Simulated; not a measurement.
# La8In4, a composed functional: a self-consistent calculation at fixed positions

Program: an electronic-structure code (development build), plane waves with its own PAW datasets. The cell is a known structure type with other elements put in, at an estimated volume. It was generated, and needn't be a real material.

## Input

Lengths are in Å, energies in eV and positions fractional. Keys for the starting density, mixing and convergence are left out.

```yaml
crystal:
  lattice:
    - [8.133309, 0.0, 0.0]
    - [0.0, 5.247529, 0.0]
    - [0.0, 0.0, 9.732271]
  atoms:
    - { symbol: La, position: [0.0196, 0.25, 0.6863] }
    - { symbol: La, position: [0.4804, 0.75, 0.1863] }
    - { symbol: La, position: [0.5196, 0.25, 0.8137] }
    - { symbol: La, position: [0.9804, 0.75, 0.3137] }
    - { symbol: In, position: [0.247, 0.25, 0.404] }
    - { symbol: In, position: [0.253, 0.75, 0.904] }
    - { symbol: In, position: [0.747, 0.25, 0.096] }
    - { symbol: In, position: [0.753, 0.75, 0.596] }
    - { symbol: La, position: [0.1545, 0.25, 0.0791] }
    - { symbol: La, position: [0.3455, 0.75, 0.5791] }
    - { symbol: La, position: [0.6545, 0.25, 0.4209] }
    - { symbol: La, position: [0.8455, 0.75, 0.9209] }
kpoints:
  mp_grid: { grid: [3, 4, 2], shift: [0.0, 0.0, 0.5] }
magnetization:
  spin_polarized: false
scf:
  occupations: { method: fermi_dirac }
  lower_state_search: "off"
hamiltonian:
  pseudopotentials: { kind: paw }
  xc: { exchange: r2scan, correlation: pbesol }
basis:
  ecutwfc: 500
```

## Result

- Free energy: -72686.6867 eV per cell, -6057.2239 eV per atom (its zero depends on the PAW datasets)
- Energy extrapolated to zero smearing: -72686.4351 eV per cell
- Valence electrons: 140
- k-points at the start of the run: 6
- Spin: not polarised

Electrons near each atom are the smooth valence density's integral over a sphere (radii in Å: La 1.40, In 1.40). The spheres may overlap, only waves up to 11 Å⁻¹ are summed, and the values aren't ionic charges.

| Atom | Electrons |
|---|---|
| La 1 | 8.14 |
| La 2 | 8.14 |
| La 3 | 8.14 |
| La 4 | 8.14 |
| In 5 | 11.60 |
| In 6 | 11.60 |
| In 7 | 11.60 |
| In 8 | 11.60 |
| La 9 | 8.23 |
| La 10 | 8.23 |
| La 11 | 8.23 |
| La 12 | 8.23 |

Long-wave Fourier components of the smooth valence density, as its integral over the cell times exp(-iG·r), in electrons:

| h k l | d, Å | Re | Im |
|---|---|---|---|
| 1 0 1 | 6.241 | 3.00 | 0.00 |
| 1 0 -1 | 6.241 | 3.00 | 0.00 |
| 0 0 2 | 4.866 | 10.8 | 0.00 |
| 0 1 1 | 4.619 | -11.1 | 0.00 |
| 0 1 -1 | 4.619 | 11.1 | 0.00 |
| 1 0 2 | 4.176 | 17.1 | 0.00 |
| 1 0 -2 | 4.176 | -17.1 | 0.00 |
| 2 0 0 | 4.067 | -23.8 | 0.00 |
| 1 1 1 | 4.016 | 15.3 | 0.00 |
| 1 1 -1 | 4.016 | 15.3 | 0.00 |
| 1 -1 1 | 4.016 | -15.3 | 0.00 |
| 1 -1 -1 | 4.016 | -15.3 | 0.00 |
| 2 0 1 | 3.752 | -5.59 | 0.00 |
| 2 0 -1 | 3.752 | 5.59 | 0.00 |

This state isn't known to be the ground state.
